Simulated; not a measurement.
# Ga2Ti2Fe4, PBE: a self-consistent calculation at fixed positions

Program: an electronic-structure code (development build), plane waves with its own PAW datasets. The cell is disordered. It was generated, and needn't be a real material.

## Input

Lengths are in Å, energies in eV and positions fractional. Keys for the starting density, mixing and convergence are left out.

```yaml
crystal:
  lattice:
    - [4.679813, 0.503423, -0.493517]
    - [0.969462, 4.539114, -0.858799]
    - [-0.647685, -0.383752, 5.075381]
  atoms:
    - { symbol: Ga, position: [0.843548, 0.711592, 0.987693] }
    - { symbol: Ga, position: [0.748614, 0.208525, 0.165935] }
    - { symbol: Ti, position: [0.861595, 0.19596, 0.727412] }
    - { symbol: Ti, position: [0.410609, 0.564427, 0.467273] }
    - { symbol: Fe, position: [0.880751, 0.665204, 0.476844] }
    - { symbol: Fe, position: [0.419278, 0.039835, 0.818763] }
    - { symbol: Fe, position: [0.225346, 0.112166, 0.381249] }
    - { symbol: Fe, position: [0.330659, 0.699538, 0.017087] }
kpoints:
  mp_grid: { grid: [4, 4, 4], shift: [0.0, 0.0, 0.5] }
magnetization:
  spin_polarized: false
scf:
  occupations: { method: fermi_dirac, width: 0.1274 }
  lower_state_search: "off"
hamiltonian:
  pseudopotentials: { kind: paw }
  xc: pbe
basis:
  ecutwfc: 420
```

## Result

- Free energy: -30483.6347 eV per cell, -3810.4543 eV per atom (its zero depends on the PAW datasets)
- Energy extrapolated to zero smearing: -30483.3341 eV per cell
- Valence electrons: 114
- k-points at the start of the run: 32
- Spin: not polarised

Electrons near each atom are the smooth valence density's integral over a sphere (radii in Å: Ga 1.40, Ti 1.40, Fe 1.40). The spheres may overlap, only waves up to 11 Å⁻¹ are summed, and the values aren't ionic charges.

| Atom | Electrons |
|---|---|
| Ga 1 | 12.86 |
| Ga 2 | 13.02 |
| Ti 3 | 11.26 |
| Ti 4 | 11.43 |
| Fe 5 | 15.98 |
| Fe 6 | 16.30 |
| Fe 7 | 16.10 |
| Fe 8 | 16.05 |

Long-wave Fourier components of the smooth valence density, as the integral over the cell of the density times exp(-iG·r), in electrons:

| h k l | d, Å | Re | Im |
|---|---|---|---|
| 0 0 1 | 4.865 | 1.42 | -1.39 |
| 1 0 0 | 4.419 | -2.43 | -0.75 |
| 0 1 0 | 4.357 | 7.10 | 7.33 |
| 0 1 -1 | 3.669 | 7.07 | 0.68 |
| 1 1 0 | 3.649 | -2.18 | -8.39 |
| 1 0 -1 | 3.568 | -7.55 | 8.58 |
| 1 1 -1 | 3.497 | 9.15 | 13.6 |
| 1 0 1 | 3.037 | -10.7 | -1.08 |
| 0 1 1 | 2.941 | 4.88 | 14.7 |
| 1 -1 0 | 2.745 | -6.87 | -9.92 |
| 1 1 1 | 2.557 | 9.64 | -4.14 |
| 0 0 2 | 2.433 | 17.3 | 13.2 |
| 1 -1 1 | 2.431 | -19.7 | 0.45 |
| 1 1 -2 | 2.405 | -14.5 | 30.5 |

This state isn't known to be the ground state. Spin polarisation was switched off, and a magnetic state may lie much lower.
